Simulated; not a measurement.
# Cd2B4Li4, a composed functional: a self-consistent calculation at fixed positions

Program: an electronic-structure code (development build), plane waves with its own PAW datasets. The cell is a known structure type with other elements put in, at an estimated volume. It was generated, and needn't be a real material.

## Input

Lengths are in Å, energies in eV and positions fractional. Keys for the starting density, mixing and convergence are left out.

```yaml
crystal:
  lattice:
    - [4.619962, 0.0, 0.0]
    - [0.0, 4.619962, 0.0]
    - [0.0, 0.0, 7.931368]
  atoms:
    - { symbol: Cd, position: [0.0, 0.5, 0.2184] }
    - { symbol: Cd, position: [0.5, 0.0, 0.7816] }
    - { symbol: B, position: [0.2424, 0.5, 0.0501] }
    - { symbol: B, position: [0.5, 0.7576, 0.9499] }
    - { symbol: B, position: [0.7576, 0.5, 0.0501] }
    - { symbol: B, position: [0.5, 0.2424, 0.9499] }
    - { symbol: Li, position: [0.0, 0.0, 0.5] }
    - { symbol: Li, position: [0.5, 0.5, 0.5] }
    - { symbol: Li, position: [0.5, 0.0, 0.2113] }
    - { symbol: Li, position: [0.0, 0.5, 0.7887] }
kpoints:
  mp_grid: { grid: [2, 2, 1], shift: [0, 0, 0] }
magnetization:
  spin_polarized: false
scf:
  occupations: { method: methfessel_paxton, width: 0.0392 }
hamiltonian:
  pseudopotentials: { kind: paw }
  xc:
    exchange: pbe
    correlation: pbe
    exx: [{ coeff: 0.366, omega: 0.895 }, { coeff: 0.086 }]
basis:
  ecutwfc: 420
```

## Result

The hybrid ran on the mesh above. Its free energy and density were then corrected to a 4×4×3 mesh, by adding the change that a PBE run showed between the two meshes.

- Free energy: -17948.4883 eV per cell, -1794.8488 eV per atom (its zero depends on the PAW datasets)
- Valence electrons: 64
- k-points at the start of the run: 3
- Spin: not polarised

Electrons near each atom are the smooth valence density's integral over a sphere (radii in Å: Cd 1.40, B 1.15, Li 1.40). The spheres may overlap, only waves up to 11 Å⁻¹ are summed, and the values aren't ionic charges.

| Atom | Electrons |
|---|---|
| Cd 1 | 19.64 |
| Cd 2 | 19.64 |
| B 3 | 3.37 |
| B 4 | 3.37 |
| B 5 | 3.37 |
| B 6 | 3.37 |
| Li 7 | 2.41 |
| Li 8 | 2.43 |
| Li 9 | 2.57 |
| Li 10 | 2.57 |

Long-wave Fourier components of the smooth valence density, as its integral over the cell times exp(-iG·r), in electrons:

| h k l | d, Å | Re | Im |
|---|---|---|---|
| 0 0 1 | 7.931 | 13.6 | 0.00 |
| 0 1 0 | 4.620 | -4.25 | 0.00 |
| 1 0 0 | 4.620 | -4.25 | 0.00 |
| 0 1 1 | 3.992 | -3.44 | 28.0 |
| 0 1 -1 | 3.992 | -3.44 | -28.0 |
| 1 0 1 | 3.992 | -3.44 | -28.0 |
| 1 0 -1 | 3.992 | -3.44 | 28.0 |
| 0 0 2 | 3.966 | -21.9 | 0.00 |
| 1 1 0 | 3.267 | -28.6 | 0.00 |
| 1 -1 0 | 3.267 | -28.6 | 0.00 |
| 1 1 1 | 3.021 | -10.0 | 0.00 |
| 1 1 -1 | 3.021 | -10.0 | 0.00 |
| 1 -1 1 | 3.021 | -10.0 | 0.00 |
| 1 -1 -1 | 3.021 | -10.0 | 0.00 |

This state isn't known to be the ground state.
